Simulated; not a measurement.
# Ti4C2S2, a composed functional: a self-consistent calculation at fixed positions

Program: an electronic-structure code (development build), plane waves with its own PAW datasets. The cell is disordered. It was generated, and needn't be a real material.

## Input

Lengths are in Å, energies in eV and positions fractional. Keys for the starting density, mixing and convergence are left out.

```yaml
crystal:
  lattice:
    - [4.609137, -0.227041, 0.168536]
    - [-1.100885, 4.8556, -0.242149]
    - [-0.471648, -0.60887, 4.630848]
  atoms:
    - { symbol: Ti, position: [0.879347, 0.741578, 0.201882] }
    - { symbol: Ti, position: [0.937876, 0.005926, 0.744669] }
    - { symbol: Ti, position: [0.368315, 0.69106, 0.556815] }
    - { symbol: Ti, position: [0.526124, 0.294709, 0.834658] }
    - { symbol: C, position: [0.347463, 0.086564, 0.387734] }
    - { symbol: C, position: [0.850433, 0.193288, 0.361555] }
    - { symbol: S, position: [0.138992, 0.391824, 0.119867] }
    - { symbol: S, position: [0.444566, 0.879069, 0.058024] }
kpoints:
  mp_grid: { grid: [4, 4, 4], shift: [0.0, 0.5, 0.5] }
magnetization:
  spin_polarized: false
scf:
  occupations: { method: fermi_dirac }
  lower_state_search: "off"
hamiltonian:
  pseudopotentials: { kind: paw }
  xc: { exchange: r2scan, correlation: pbesol }
basis:
  ecutwfc: 500
```

## Result

- Free energy: -12348.4646 eV per cell, -1543.5581 eV per atom (its zero depends on the PAW datasets)
- Energy extrapolated to zero smearing: -12348.3586 eV per cell
- Valence electrons: 68
- k-points at the start of the run: 32
- Spin: not polarised

Electrons near each atom are the smooth valence density's integral over a sphere (radii in Å: Ti 1.40, C 1.06, S 1.32). The spheres may overlap, only waves up to 11 Å⁻¹ are summed, and the values aren't ionic charges.

| Atom | Electrons |
|---|---|
| Ti 1 | 11.33 |
| Ti 2 | 11.28 |
| Ti 3 | 11.22 |
| Ti 4 | 11.22 |
| C 5 | 3.74 |
| C 6 | 3.59 |
| S 7 | 5.94 |
| S 8 | 5.97 |

Long-wave Fourier components of the smooth valence density, as its integral over the cell times exp(-iG·r), in electrons:

| h k l | d, Å | Re | Im |
|---|---|---|---|
| 0 1 0 | 4.726 | 6.61 | 4.57 |
| 0 0 1 | 4.615 | 0.77 | 3.15 |
| 1 0 0 | 4.422 | -1.26 | 0.15 |
| 1 -1 0 | 3.811 | 5.64 | 0.68 |
| 0 1 -1 | 3.634 | -9.96 | -10.0 |
| 1 0 -1 | 3.373 | 0.07 | 12.6 |
| 0 1 1 | 3.047 | 7.30 | -1.11 |
| 1 0 1 | 3.039 | 2.76 | -1.88 |
| 1 -1 1 | 3.015 | 1.07 | -4.44 |
| 1 -1 -1 | 2.867 | 5.43 | -11.4 |
| 1 1 0 | 2.852 | 7.53 | 7.95 |
| 1 1 -1 | 2.638 | -4.80 | -10.4 |
| 1 -2 0 | 2.383 | 9.58 | 0.20 |
| 0 2 0 | 2.363 | -9.52 | -1.51 |

This state isn't known to be the ground state.
